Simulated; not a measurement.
# YH6, PBE: a self-consistent calculation at fixed positions

Program: an electronic-structure code (development build), plane waves with its own PAW datasets. The system is an isolated atom, molecule or cluster in a periodic box.

## Input

Lengths are in Å, energies in eV and positions fractional. Keys for the starting density, mixing and convergence are left out.

```yaml
crystal:
  lattice:
    - [14.779974, 0.0, 0.0]
    - [0.0, 14.96696, 0.0]
    - [0.0, 0.0, 15.335804]
  atoms:
    - { symbol: "Y", position: [0.493104358, 0.501257156, 0.499965449] }
    - { symbol: H, position: [0.454215502, 0.531879216, 0.633071701] }
    - { symbol: H, position: [0.576132274, 0.624029156, 0.490453287] }
    - { symbol: H, position: [0.53495571, 0.475246351, 0.366928299] }
    - { symbol: H, position: [0.413928303, 0.375970844, 0.503615099] }
    - { symbol: H, position: [0.380727357, 0.565956766, 0.447085994] }
    - { symbol: H, position: [0.619272643, 0.436934142, 0.545045487] }
kpoints:
  mp_grid: { grid: [1, 1, 1], shift: [0.0, 0.0, 0.0] }
magnetization:
  spin_polarized: true
scf:
  occupations: { method: gaussian, width: 0.0148 }
hamiltonian:
  pseudopotentials: { kind: paw }
  xc: pbe
basis:
  ecutwfc: 420
```

## Result

- Free energy: -3935.6768 eV per cell, -562.2395 eV per atom (its zero depends on the PAW datasets)
- Energy extrapolated to zero smearing: -3935.6768 eV per cell
- Valence electrons: 17
- k-points at the start of the run: 1
- Spin: collinear
- Total spin moment of the cell: about -3.0 μB

Electrons near each atom are the smooth valence density's integral over a sphere (radii in Å: Y 1.40, H 0.66). The spheres may overlap, only waves up to 11 Å⁻¹ are summed, and the values aren't ionic charges. The spin moments are the program's own, from other spheres that don't overlap.

| Atom | Electrons | Spin moment, μB |
|---|---|---|
| Y 1 | 8.82 | -0.02 |
| H 2 | 0.55 | -0.35 |
| H 3 | 0.54 | -0.38 |
| H 4 | 0.55 | -0.38 |
| H 5 | 0.55 | -0.36 |
| H 6 | 0.57 | -0.32 |
| H 7 | 0.54 | -0.41 |

Long-wave Fourier components of the smooth valence density, as its integral over the cell times exp(-iG·r), in electrons:

| h k l | d, Å | Re | Im |
|---|---|---|---|
| 0 0 1 | 15.336 | -15.7 | -0.10 |
| 0 1 0 | 14.967 | -15.7 | 0.16 |
| 1 0 0 | 14.780 | -15.5 | -0.59 |
| 0 1 1 | 10.711 | 14.5 | -0.04 |
| 0 1 -1 | 10.711 | 14.4 | -0.21 |
| 1 0 1 | 10.642 | 14.4 | 0.63 |
| 1 0 -1 | 10.642 | 14.4 | 0.45 |
| 1 1 0 | 10.517 | 14.3 | 0.39 |
| 1 -1 0 | 10.517 | 14.5 | 0.71 |
| 1 1 1 | 8.673 | -13.2 | -0.43 |
| 1 1 -1 | 8.673 | -13.2 | -0.29 |
| 1 -1 1 | 8.673 | -13.4 | -0.72 |
| 1 -1 -1 | 8.673 | -13.4 | -0.55 |
| 0 0 2 | 7.668 | 12.6 | 0.18 |

This state isn't known to be the ground state.
